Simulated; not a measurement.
# Gd6Cl5C3, PBE: a self-consistent calculation at fixed positions

Program: an electronic-structure code (development build), plane waves with its own PAW datasets. The cell is disordered. It was generated, and needn't be a real material.

## Input

Lengths are in Å, energies in eV and positions fractional. Keys for the starting density, mixing and convergence are left out.

```yaml
crystal:
  lattice:
    - [7.134827, -0.435691, 1.53205]
    - [-0.105302, 6.712283, -0.185318]
    - [0.442983, 1.036305, 7.439978]
  atoms:
    - { symbol: Gd, position: [0.366226, 0.395509, 0.988915] }
    - { symbol: Gd, position: [0.530881, 0.962913, 0.529232] }
    - { symbol: Cl, position: [0.846715, 0.810696, 0.610599] }
    - { symbol: Cl, position: [0.963399, 0.175084, 0.674836] }
    - { symbol: Cl, position: [0.306071, 0.29613, 0.627686] }
    - { symbol: Cl, position: [0.095938, 0.073004, 0.372934] }
    - { symbol: Gd, position: [0.094473, 0.539537, 0.413388] }
    - { symbol: Gd, position: [0.232105, 0.884256, 0.000534] }
    - { symbol: C, position: [0.498673, 0.485941, 0.292325] }
    - { symbol: C, position: [0.433452, 0.772338, 0.253523] }
    - { symbol: C, position: [0.743226, 0.310269, 0.562837] }
    - { symbol: Cl, position: [0.131076, 0.892702, 0.651422] }
    - { symbol: Gd, position: [0.882609, 0.526783, 0.920944] }
    - { symbol: Gd, position: [0.760097, 0.003056, 0.051735] }
kpoints:
  mp_grid: { grid: [3, 3, 3], shift: [0.5, 0.5, 0.0] }
magnetization:
  spin_polarized: false
scf:
  occupations: { method: fermi_dirac }
  lower_state_search: "off"
hamiltonian:
  pseudopotentials: { kind: paw }
  xc: pbe
basis:
  ecutwfc: 420
```

## Result

- Free energy: -62095.5221 eV per cell, -4435.3944 eV per atom (its zero depends on the PAW datasets)
- Energy extrapolated to zero smearing: -62092.9449 eV per cell
- Valence electrons: 155
- k-points at the start of the run: 14
- Spin: not polarised

Electrons near each atom are the smooth valence density's integral over a sphere (radii in Å: Gd 1.40, Cl 1.28, C 1.06). The spheres may overlap, only waves up to 11 Å⁻¹ are summed, and the values aren't ionic charges.

| Atom | Electrons |
|---|---|
| Gd 1 | 15.78 |
| Gd 2 | 15.78 |
| Cl 3 | 6.43 |
| Cl 4 | 6.41 |
| Cl 5 | 6.25 |
| Cl 6 | 6.31 |
| Gd 7 | 15.78 |
| Gd 8 | 15.85 |
| C 9 | 3.13 |
| C 10 | 3.31 |
| C 11 | 3.17 |
| Cl 12 | 6.51 |
| Gd 13 | 15.79 |
| Gd 14 | 15.81 |

Long-wave Fourier components of the smooth valence density, as its integral over the cell times exp(-iG·r), in electrons:

| h k l | d, Å | Re | Im |
|---|---|---|---|
| 0 0 1 | 7.207 | 7.39 | 6.85 |
| 1 0 0 | 7.021 | 10.9 | -12.1 |
| 0 1 0 | 6.632 | 8.51 | 6.06 |
| 1 0 1 | 5.876 | -8.28 | 9.57 |
| 0 1 1 | 5.246 | -1.53 | 3.36 |
| 1 -1 0 | 5.119 | -12.7 | 3.28 |
| 0 1 -1 | 4.582 | -11.5 | -1.13 |
| 1 1 0 | 4.570 | -11.0 | 14.8 |
| 1 0 -1 | 4.466 | 4.27 | -4.39 |
| 1 1 1 | 4.432 | 24.0 | -2.11 |
| 1 -1 1 | 4.365 | 25.4 | -7.72 |
| 1 -1 -1 | 4.005 | -1.63 | -13.5 |
| 1 0 2 | 3.624 | 4.53 | 11.0 |
| 0 0 2 | 3.603 | 50.4 | -1.70 |

This state isn't known to be the ground state.
